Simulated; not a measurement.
# SbNCa3, r2SCAN: a self-consistent calculation at fixed positions

Program: an electronic-structure code (development build), plane waves with its own PAW datasets. The cell matches entry 1527234 of the Crystallography Open Database, at 1.018 times its volume per atom.

## Input

Lengths are in Å, energies in eV and positions fractional. Keys for the starting density, mixing and convergence are left out.

```yaml
crystal:
  lattice:
    - [4.883466, 0.0, 0.0]
    - [0.0, 4.883466, 0.0]
    - [0.0, 0.0, 4.883466]
  atoms:
    - { symbol: Sb, position: [0.5, 0.5, 0.5] }
    - { symbol: "N", position: [0.0, 0.0, 0.0] }
    - { symbol: Ca, position: [0.0, 0.5, 0.5] }
    - { symbol: Ca, position: [0.5, 0.0, 0.5] }
    - { symbol: Ca, position: [0.5, 0.5, 0.0] }
kpoints:
  mp_grid: { grid: [4, 4, 4], shift: [0.5, 0.5, 0.5] }
magnetization:
  spin_polarized: false
scf:
  occupations: { method: fermi_dirac }
  lower_state_search: "off"
hamiltonian:
  pseudopotentials: { kind: paw }
  xc: r2scan
basis:
  ecutwfc: 500
```

## Result

- Free energy: -12341.1894 eV per cell, -2468.2379 eV per atom (its zero depends on the PAW datasets)
- Energy extrapolated to zero smearing: -12341.1869 eV per cell
- Valence electrons: 50
- k-points at the start of the run: 4
- Spin: not polarised

Electrons near each atom are the smooth valence density's integral over a sphere (radii in Å: Sb 1.40, N 1.02, Ca 1.40). The spheres may overlap, only waves up to 11 Å⁻¹ are summed, and the values aren't ionic charges.

| Atom | Electrons |
|---|---|
| Sb 1 | 14.25 |
| N 2 | 4.30 |
| Ca 3 | 8.88 |
| Ca 4 | 8.88 |
| Ca 5 | 8.88 |

Long-wave Fourier components of the smooth valence density, as its integral over the cell times exp(-iG·r), in electrons:

| h k l | d, Å | Re | Im |
|---|---|---|---|
| 0 0 1 | 4.883 | -15.3 | 0.00 |
| 0 1 0 | 4.883 | -15.3 | 0.00 |
| 1 0 0 | 4.883 | -15.3 | 0.00 |
| 0 1 1 | 3.453 | 7.84 | 0.00 |
| 0 1 -1 | 3.453 | 7.84 | 0.00 |
| 1 0 1 | 3.453 | 7.84 | 0.00 |
| 1 0 -1 | 3.453 | 7.84 | 0.00 |
| 1 1 0 | 3.453 | 7.84 | 0.00 |
| 1 -1 0 | 3.453 | 7.84 | 0.00 |
| 1 1 1 | 2.820 | 10.7 | 0.00 |
| 1 1 -1 | 2.820 | 10.7 | 0.00 |
| 1 -1 1 | 2.820 | 10.7 | 0.00 |
| 1 -1 -1 | 2.820 | 10.7 | 0.00 |
| 0 0 2 | 2.442 | 23.8 | 0.00 |

This state isn't known to be the ground state.
